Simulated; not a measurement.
# SIr, PBE with spin-orbit coupling: a self-consistent calculation at fixed positions

Program: an electronic-structure code (development build), plane waves with its own PAW datasets. The cell is a known structure type with other elements put in, then strained and with its atoms displaced. It was generated, and needn't be a real material.

## Input

Lengths are in Å, energies in eV and positions fractional. Keys for the starting density, mixing and convergence are left out.

```yaml
crystal:
  lattice:
    - [0.01885, 2.61284, 2.434125]
    - [2.670629, -0.063456, 2.516431]
    - [2.609827, 2.634343, -0.002654]
  atoms:
    - { symbol: S, position: [0.621821, 0.458707, 0.392278] }
    - { symbol: Ir, position: [0.058788, 0.921281, 0.037949], spin: 1, spin_axis: [0.70379, 0.7104, -0.00072] }
kpoints:
  mp_grid: { grid: [6, 6, 6], shift: [0.0, 0.0, 0.5] }
magnetization:
  noncollinear: true
  spin_orbit: true
scf:
  occupations: { method: fermi_dirac }
hamiltonian:
  pseudopotentials: { kind: paw_fr }
  xc: pbe
basis:
  ecutwfc: 420
```

## Result

- Free energy: -12868.2365 eV per cell, -6434.1182 eV per atom (its zero depends on the PAW datasets)
- Energy extrapolated to zero smearing: -12868.2049 eV per cell
- Valence electrons: 23
- k-points at the start of the run: 216
- Spin: spinor wavefunctions, with every site's spin moment under 0.01 μB

Electrons near each atom are the smooth valence density's integral over a sphere (radii in Å: S 1.32, Ir 1.40). The spheres may overlap, only waves up to 11 Å⁻¹ are summed, and the values aren't ionic charges.

| Atom | Electrons |
|---|---|
| S 1 | 5.55 |
| Ir 2 | 15.91 |

Long-wave Fourier components of the smooth valence density, as its integral over the cell times exp(-iG·r), in electrons:

| h k l | d, Å | Re | Im |
|---|---|---|---|
| 0 1 0 | 3.064 | 6.38 | 4.18 |
| 0 0 1 | 2.969 | 7.55 | -3.96 |
| 1 1 1 | 2.966 | 7.33 | -1.55 |
| 1 0 0 | 2.933 | 7.33 | -1.77 |
| 1 0 1 | 2.654 | 9.08 | -5.15 |
| 0 1 1 | 2.630 | 9.48 | 3.71 |
| 1 1 0 | 2.475 | 9.37 | 0.24 |
| 1 -1 0 | 1.882 | 3.64 | -4.40 |
| 1 1 2 | 1.854 | 4.95 | -1.32 |
| 0 1 -1 | 1.840 | 4.02 | 3.07 |
| 1 2 1 | 1.831 | 4.94 | 2.01 |
| 2 1 1 | 1.781 | 4.37 | -2.34 |
| 1 0 -1 | 1.775 | 4.48 | -0.92 |
| 1 -1 1 | 1.615 | 1.52 | -3.10 |

This state isn't known to be the ground state.
